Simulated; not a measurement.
# CuSr15S16, r2SCAN +U: a self-consistent calculation at fixed positions

Program: an electronic-structure code (development build), plane waves with its own PAW datasets. The cell is a crystal's, with a point defect. It was generated, and needn't be a real material.

## Input

Lengths are in Å, energies in eV and positions fractional. Keys for the starting density, mixing and convergence are left out.

```yaml
crystal:
  lattice:
    - [-6.0869291, 6.0869291, 6.0869291]
    - [6.0869291, -6.0869291, 6.0869291]
    - [6.0869291, 6.0869291, -6.0869291]
  atoms:
    - { symbol: Cu, position: [0.0, 0.0, 0.0], spin: 0.85 }
    - { symbol: Sr, position: [0.0, 0.25, 0.75], spin: 0.85 }
    - { symbol: Sr, position: [0.0, 0.5, 0.5], spin: 0.85 }
    - { symbol: Sr, position: [0.0, 0.75, 0.25], spin: 0.85 }
    - { symbol: Sr, position: [0.25, 0.0, 0.75], spin: 0.85 }
    - { symbol: Sr, position: [0.25, 0.25, 0.5], spin: 0.85 }
    - { symbol: Sr, position: [0.25, 0.5, 0.25], spin: 0.85 }
    - { symbol: Sr, position: [0.25, 0.75, 0.0], spin: 0.85 }
    - { symbol: Sr, position: [0.5, 0.0, 0.5], spin: 0.85 }
    - { symbol: Sr, position: [0.5, 0.25, 0.25], spin: 0.85 }
    - { symbol: Sr, position: [0.5, 0.5, 0.0], spin: 0.85 }
    - { symbol: Sr, position: [0.5, 0.75, 0.75], spin: 0.85 }
    - { symbol: Sr, position: [0.75, 0.0, 0.25], spin: 0.85 }
    - { symbol: Sr, position: [0.75, 0.25, 0.0], spin: 0.85 }
    - { symbol: Sr, position: [0.75, 0.5, 0.75], spin: 0.85 }
    - { symbol: Sr, position: [0.75, 0.75, 0.5], spin: 0.85 }
    - { symbol: S, position: [0.5, 0.5, 0.5], spin: 0.85 }
    - { symbol: S, position: [0.5, 0.75, 0.25], spin: 0.85 }
    - { symbol: S, position: [0.5, 0.0, 0.0], spin: 0.85 }
    - { symbol: S, position: [0.5, 0.25, 0.75], spin: 0.85 }
    - { symbol: S, position: [0.75, 0.5, 0.25], spin: 0.85 }
    - { symbol: S, position: [0.75, 0.75, 0.0], spin: 0.85 }
    - { symbol: S, position: [0.75, 0.0, 0.75], spin: 0.85 }
    - { symbol: S, position: [0.75, 0.25, 0.5], spin: 0.85 }
    - { symbol: S, position: [0.0, 0.5, 0.0], spin: 0.85 }
    - { symbol: S, position: [0.0, 0.75, 0.75], spin: 0.85 }
    - { symbol: S, position: [0.0, 0.0, 0.5], spin: 0.85 }
    - { symbol: S, position: [0.0, 0.25, 0.25], spin: 0.85 }
    - { symbol: S, position: [0.25, 0.5, 0.75], spin: 0.85 }
    - { symbol: S, position: [0.25, 0.75, 0.5], spin: 0.85 }
    - { symbol: S, position: [0.25, 0.0, 0.25], spin: 0.85 }
    - { symbol: S, position: [0.25, 0.25, 0.0], spin: 0.85 }
kpoints:
  mp_grid: { grid: [2, 2, 2], shift: [0.5, 0.5, 0.5] }
magnetization:
  spin_polarized: true
scf:
  occupations: { method: fermi_dirac, width: 0.0103 }
  lower_state_search: "off"
hamiltonian:
  pseudopotentials: { kind: paw }
  xc: r2scan
  hubbard:
    projectors: all-electron-ortho-atomic
    sites: [{ species: Cu, l: d, u_eff: 5.7 }]
basis:
  ecutwfc: 500
```

## Result

- Free energy: -74522.1105 eV per cell, -2328.8160 eV per atom (its zero depends on the PAW datasets)
- Valence electrons: 265
- Spin: collinear

Electrons near each atom are the smooth valence density's integral over a sphere (radii in Å: Cu 1.40, Sr 1.40, S 1.32). The spheres may overlap, only waves up to 11 Å⁻¹ are summed, and the values aren't ionic charges. The spin moments are the program's own, from other spheres that don't overlap.

| Atom | Electrons | Spin moment, μB |
|---|---|---|
| Cu 1 | 17.83 | 0.09 |
| Sr 2 | 8.00 | 0.00 |
| Sr 3 | 8.00 | 0.01 |
| Sr 4 | 8.00 | 0.00 |
| Sr 5 | 8.00 | 0.00 |
| Sr 6 | 8.00 | 0.00 |
| Sr 7 | 8.00 | 0.00 |
| Sr 8 | 8.00 | 0.00 |
| Sr 9 | 8.00 | 0.01 |
| Sr 10 | 8.00 | 0.00 |
| Sr 11 | 8.00 | 0.01 |
| Sr 12 | 8.00 | 0.00 |
| Sr 13 | 8.00 | 0.00 |
| Sr 14 | 8.00 | 0.00 |
| Sr 15 | 8.00 | 0.00 |
| Sr 16 | 8.00 | 0.00 |
| S 17 | 5.37 | 0.00 |
| S 18 | 5.37 | 0.01 |
| S 19 | 5.37 | 0.00 |
| S 20 | 5.37 | 0.01 |
| S 21 | 5.37 | 0.01 |
| S 22 | 5.30 | 0.12 |
| S 23 | 5.30 | 0.12 |
| S 24 | 5.37 | 0.01 |
| S 25 | 5.37 | 0.00 |
| S 26 | 5.30 | 0.12 |
| S 27 | 5.37 | 0.00 |
| S 28 | 5.30 | 0.12 |
| S 29 | 5.37 | 0.01 |
| S 30 | 5.37 | 0.01 |
| S 31 | 5.30 | 0.12 |
| S 32 | 5.30 | 0.12 |

Eigenvalues of the Hubbard occupation matrices (spin up; spin down):

- Cu 1 3d: 1.00 1.00 1.00 1.00 1.00; 0.96 0.96 1.00 1.00 1.00

Long-wave Fourier components of the smooth valence density, as its integral over the cell times exp(-iG·r), in electrons:

| h k l | d, Å | Re | Im |
|---|---|---|---|
| 0 0 1 | 8.608 | 9.48 | 0.00 |
| 0 1 0 | 8.608 | 9.48 | 0.00 |
| 0 1 -1 | 8.608 | 9.48 | 0.00 |
| 1 0 0 | 8.608 | 9.48 | 0.00 |
| 1 0 -1 | 8.608 | 9.48 | 0.00 |
| 1 -1 0 | 8.608 | 9.48 | 0.00 |
| 1 1 -1 | 6.087 | 9.68 | 0.00 |
| 1 -1 1 | 6.087 | 9.68 | 0.00 |
| 1 -1 -1 | 6.087 | 9.68 | 0.00 |
| 0 2 -1 | 4.970 | 9.96 | 0.00 |
| 1 1 0 | 4.970 | 9.96 | 0.00 |
| 1 1 -2 | 4.970 | 9.96 | 0.00 |
| 2 0 -1 | 4.970 | 9.96 | 0.00 |
| 2 -1 0 | 4.970 | 9.96 | 0.00 |

This state isn't known to be the ground state.
